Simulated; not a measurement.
# IrO3Ca2, LDA: a self-consistent calculation at fixed positions

Program: an electronic-structure code (development build), plane waves with its own PAW datasets. The cell is a known structure type with other elements put in, at an estimated volume. It was generated, and needn't be a real material.

## Input

Lengths are in Å, energies in eV and positions fractional. Keys for the starting density, mixing and convergence are left out.

```yaml
crystal:
  lattice:
    - [2.4740536, 2.33294675, 0.0]
    - [2.4740536, -2.33294675, 0.0]
    - [1.57164536, 0.0, -10.9879612]
  atoms:
    - { symbol: Ir, position: [0.702, 0.702, 0.495] }
    - { symbol: O, position: [0.183, 0.183, 0.503] }
    - { symbol: O, position: [0.837, 0.837, 0.323] }
    - { symbol: Ca, position: [0.312, 0.312, 0.273] }
    - { symbol: Ca, position: [0.182, 0.182, 0.719] }
    - { symbol: O, position: [0.718, 0.718, 0.662] }
kpoints:
  mp_grid: { grid: [5, 5, 2], shift: [0.5, 0.5, 0.5] }
magnetization:
  spin_polarized: false
scf:
  occupations: { method: fermi_dirac }
  lower_state_search: "off"
hamiltonian:
  pseudopotentials: { kind: paw }
  xc: lda
basis:
  ecutwfc: 420
```

## Result

- Free energy: -16874.8580 eV per cell, -2812.4763 eV per atom (its zero depends on the PAW datasets)
- Energy extrapolated to zero smearing: -16874.7591 eV per cell
- Valence electrons: 55
- k-points at the start of the run: 15
- Spin: not polarised

Electrons near each atom are the smooth valence density's integral over a sphere (radii in Å: Ir 1.40, O 0.95, Ca 1.40). The spheres may overlap, only waves up to 11 Å⁻¹ are summed, and the values aren't ionic charges.

| Atom | Electrons |
|---|---|
| Ir 1 | 16.16 |
| O 2 | 5.47 |
| O 3 | 5.68 |
| Ca 4 | 8.52 |
| Ca 5 | 8.52 |
| O 6 | 5.71 |

Long-wave Fourier components of the smooth valence density, as its integral over the cell times exp(-iG·r), in electrons:

| h k l | d, Å | Re | Im |
|---|---|---|---|
| 0 0 1 | 10.988 | -31.1 | -0.75 |
| 0 0 2 | 5.494 | -1.18 | -0.62 |
| 0 0 3 | 3.663 | 0.03 | 1.10 |
| 1 0 0 | 3.378 | 0.42 | 3.68 |
| 0 1 0 | 3.378 | 0.42 | 3.68 |
| 1 0 1 | 3.322 | 0.50 | -6.50 |
| 0 1 1 | 3.322 | 0.50 | -6.50 |
| 1 0 -1 | 3.144 | 0.53 | -9.58 |
| 0 1 -1 | 3.144 | 0.53 | -9.58 |
| 0 1 2 | 3.012 | -2.59 | 11.6 |
| 1 0 2 | 3.012 | -2.59 | 11.6 |
| 0 1 -2 | 2.760 | -1.82 | 8.96 |
| 1 0 -2 | 2.760 | -1.82 | 8.96 |
| 0 0 4 | 2.747 | 17.8 | 1.00 |

This state isn't known to be the ground state.
